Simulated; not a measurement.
# Ge6ZrCo6, PBE: a self-consistent calculation at fixed positions

Program: an electronic-structure code (development build), plane waves with its own PAW datasets. The cell is strained, with displaced atoms. It was generated, and needn't be a real material.

## Input

Lengths are in Å, energies in eV and positions fractional. Keys for the starting density, mixing and convergence are left out.

```yaml
crystal:
  lattice:
    - [2.454596, 4.16429, 0.053517]
    - [-2.62324, 4.261657, 0.019355]
    - [0.052705, 0.064909, 7.576124]
  atoms:
    - { symbol: Ge, position: [0.350319, 0.325205, 0.983798] }
    - { symbol: Ge, position: [0.657948, 0.638499, 0.001494] }
    - { symbol: Ge, position: [0.988264, 0.023514, 0.356562] }
    - { symbol: Ge, position: [0.982521, 0.029949, 0.642605] }
    - { symbol: Zr, position: [0.001306, 0.981591, 0.031536] }
    - { symbol: Co, position: [0.476062, 0.569411, 0.222714] }
    - { symbol: Co, position: [0.552081, 0.969762, 0.24357] }
    - { symbol: Co, position: [0.024196, 0.492611, 0.260195] }
    - { symbol: Co, position: [0.006711, 0.511287, 0.747332] }
    - { symbol: Co, position: [0.51568, 0.023908, 0.738311] }
    - { symbol: Co, position: [0.522715, 0.5032, 0.759] }
    - { symbol: Ge, position: [0.29842, 0.361945, 0.525076] }
    - { symbol: Ge, position: [0.640375, 0.694663, 0.484463] }
kpoints:
  mp_grid: { grid: [4, 4, 3], shift: [0.0, 0.5, 0.5] }
magnetization:
  spin_polarized: false
scf:
  occupations: { method: fermi_dirac }
  lower_state_search: "off"
hamiltonian:
  pseudopotentials: { kind: paw }
  xc: pbe
basis:
  ecutwfc: 420
```

## Result

- Free energy: -60710.7016 eV per cell, -4670.0540 eV per atom (its zero depends on the PAW datasets)
- Energy extrapolated to zero smearing: -60710.5565 eV per cell
- Valence electrons: 198
- k-points at the start of the run: 24
- Spin: not polarised

Electrons near each atom are the smooth valence density's integral over a sphere (radii in Å: Ge 1.40, Zr 1.40, Co 1.39). The spheres may overlap, only waves up to 11 Å⁻¹ are summed, and the values aren't ionic charges.

| Atom | Electrons |
|---|---|
| Ge 1 | 13.64 |
| Ge 2 | 14.07 |
| Ge 3 | 13.54 |
| Ge 4 | 13.43 |
| Zr 5 | 10.22 |
| Co 6 | 17.68 |
| Co 7 | 17.38 |
| Co 8 | 17.23 |
| Co 9 | 17.49 |
| Co 10 | 17.35 |
| Co 11 | 17.50 |
| Ge 12 | 13.65 |
| Ge 13 | 13.49 |

Long-wave Fourier components of the smooth valence density, as its integral over the cell times exp(-iG·r), in electrons:

| h k l | d, Å | Re | Im |
|---|---|---|---|
| 0 0 1 | 7.575 | -3.87 | 0.06 |
| 0 1 0 | 4.424 | -21.4 | 5.17 |
| 1 0 0 | 4.272 | -20.8 | 3.48 |
| 1 1 0 | 4.210 | -18.5 | 0.54 |
| 0 1 -1 | 3.825 | -22.3 | 5.38 |
| 0 1 1 | 3.815 | 2.92 | -3.06 |
| 0 0 2 | 3.787 | -38.3 | -7.23 |
| 1 0 1 | 3.755 | -11.5 | -1.74 |
| 1 1 1 | 3.708 | -4.83 | -1.31 |
| 1 0 -1 | 3.688 | -12.8 | 3.56 |
| 1 1 -1 | 3.653 | 8.06 | 1.64 |
| 0 1 -2 | 2.881 | 5.38 | -0.63 |
| 0 1 2 | 2.873 | 4.47 | -7.03 |
| 1 0 2 | 2.864 | 2.47 | -1.03 |

This state isn't known to be the ground state.
